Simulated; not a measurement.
# Pt4In2Sr4, a composed functional: a self-consistent calculation at fixed positions

Program: an electronic-structure code (development build), plane waves with its own PAW datasets. The cell matches entry 7222640 of the Crystallography Open Database, at 1.014 times its volume per atom.

## Input

Lengths are in Å, energies in eV and positions fractional. Keys for the starting density, mixing and convergence are left out.

```yaml
crystal:
  lattice:
    - [5.158761, 3.009445, 0.0]
    - [5.158761, -3.009445, 0.0]
    - [1.900884, 0.0, -8.123612]
  atoms:
    - { symbol: Pt, position: [0.27382, 0.99836, 0.99744] }
    - { symbol: Pt, position: [0.00164, 0.72618, 0.50256] }
    - { symbol: Pt, position: [0.72618, 0.00164, 0.00256] }
    - { symbol: Pt, position: [0.99836, 0.27382, 0.49744] }
    - { symbol: In, position: [0.1312, 0.8688, 0.75] }
    - { symbol: In, position: [0.8688, 0.1312, 0.25] }
    - { symbol: Sr, position: [0.49302, 0.21062, 0.64778] }
    - { symbol: Sr, position: [0.78938, 0.50698, 0.85222] }
    - { symbol: Sr, position: [0.50698, 0.78938, 0.35222] }
    - { symbol: Sr, position: [0.21062, 0.49302, 0.14778] }
kpoints:
  mp_grid: { grid: [4, 4, 3], shift: [0.0, 0.0, 0.5] }
magnetization:
  spin_polarized: false
scf:
  occupations: { method: fermi_dirac }
  lower_state_search: "off"
hamiltonian:
  pseudopotentials: { kind: paw }
  xc: { exchange: { rpbe: 0.34, rpw86: 0.66 }, correlation: lyp }
basis:
  ecutwfc: 420
```

## Result

- Free energy: -75809.7190 eV per cell, -7580.9719 eV per atom (its zero depends on the PAW datasets)
- Energy extrapolated to zero smearing: -75809.6462 eV per cell
- Valence electrons: 138
- k-points at the start of the run: 17
- Spin: not polarised

Electrons near each atom are the smooth valence density's integral over a sphere (radii in Å: Pt 1.40, In 1.40, Sr 1.40). The spheres may overlap, only waves up to 11 Å⁻¹ are summed, and the values aren't ionic charges.

| Atom | Electrons |
|---|---|
| Pt 1 | 16.99 |
| Pt 2 | 16.99 |
| Pt 3 | 16.99 |
| Pt 4 | 16.99 |
| In 5 | 11.65 |
| In 6 | 11.65 |
| Sr 7 | 8.09 |
| Sr 8 | 8.09 |
| Sr 9 | 8.09 |
| Sr 10 | 8.09 |

Long-wave Fourier components of the smooth valence density, as its integral over the cell times exp(-iG·r), in electrons:

| h k l | d, Å | Re | Im |
|---|---|---|---|
| 0 1 0 | 5.163 | 29.1 | 0.00 |
| 1 0 0 | 5.163 | 29.1 | 0.00 |
| 1 1 0 | 5.023 | 4.30 | 0.00 |
| 0 1 1 | 4.609 | 18.0 | 0.00 |
| 1 0 1 | 4.609 | -18.0 | 0.00 |
| 0 1 -1 | 4.143 | 27.4 | 0.00 |
| 1 0 -1 | 4.143 | -27.4 | 0.00 |
| 0 0 2 | 4.062 | 28.5 | 0.00 |
| 1 1 2 | 3.583 | -0.47 | 0.00 |
| 0 1 2 | 3.391 | 1.89 | 0.00 |
| 1 0 2 | 3.391 | 1.89 | 0.00 |
| 0 1 -2 | 3.025 | 18.8 | 0.00 |
| 1 0 -2 | 3.025 | 18.8 | 0.00 |
| 1 -1 0 | 3.009 | -12.0 | 0.00 |

This state isn't known to be the ground state.
